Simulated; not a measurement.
# RbO2, a composed functional: a self-consistent calculation at fixed positions

Program: an electronic-structure code (development build), plane waves with its own PAW datasets. The cell is a crystal's, with a point defect. It was generated, and needn't be a real material.

## Input

Lengths are in Å, energies in eV and positions fractional. Keys for the starting density, mixing and convergence are left out.

```yaml
crystal:
  lattice:
    - [3.378903, 0.075622, -0.065585]
    - [-1.623961, 2.977201, -0.03913]
    - [-0.166793, -2.165924, 6.498627]
  atoms:
    - { symbol: Rb, position: [0.10802, 0.083118, 0.039946] }
    - { symbol: O, position: [0.173381, 0.380689, 0.636246] }
    - { symbol: O, position: [0.753102, 0.532568, 0.344679] }
kpoints:
  mp_grid: { grid: [6, 6, 3], shift: [0.0, 0.0, 0.5] }
magnetization:
  spin_polarized: false
scf:
  occupations: { method: cold, width: 0.0176 }
  lower_state_search: "off"
hamiltonian:
  pseudopotentials: { kind: paw }
  xc: { exchange: r2scan, correlation: pbe }
basis:
  ecutwfc: 500
```

## Result

- Free energy: -4404.7364 eV per cell, -1468.2455 eV per atom (its zero depends on the PAW datasets)
- Energy extrapolated to zero smearing: -4404.7366 eV per cell
- Valence electrons: 21
- k-points at the start of the run: 56
- Spin: not polarised

Electrons near each atom are the smooth valence density's integral over a sphere (radii in Å: Rb 1.40, O 0.95). The spheres may overlap, only waves up to 11 Å⁻¹ are summed, and the values aren't ionic charges.

| Atom | Electrons |
|---|---|
| Rb 1 | 7.51 |
| O 2 | 5.13 |
| O 3 | 5.23 |

Long-wave Fourier components of the smooth valence density, as the integral over the cell of the density times exp(-iG·r), in electrons:

| h k l | d, Å | Re | Im |
|---|---|---|---|
| 0 0 1 | 6.442 | -0.05 | -2.24 |
| 0 0 2 | 3.221 | 1.55 | -2.37 |
| 0 1 -1 | 2.996 | 5.51 | -0.84 |
| 1 0 0 | 2.939 | 5.19 | -2.00 |
| 1 0 -1 | 2.911 | -3.92 | -3.00 |
| 1 -1 0 | 2.864 | 5.73 | -0.73 |
| 0 1 0 | 2.837 | -3.79 | -3.90 |
| 1 -1 1 | 2.763 | -4.00 | -1.59 |
| 0 1 -2 | 2.610 | 8.60 | 0.72 |
| 1 -1 -1 | 2.491 | 7.85 | -0.19 |
| 1 0 1 | 2.486 | 6.40 | -1.21 |
| 1 0 -2 | 2.437 | 9.03 | 0.10 |
| 0 1 1 | 2.323 | 7.85 | 0.20 |
| 1 -1 2 | 2.305 | 8.12 | -1.10 |

This state isn't known to be the ground state.
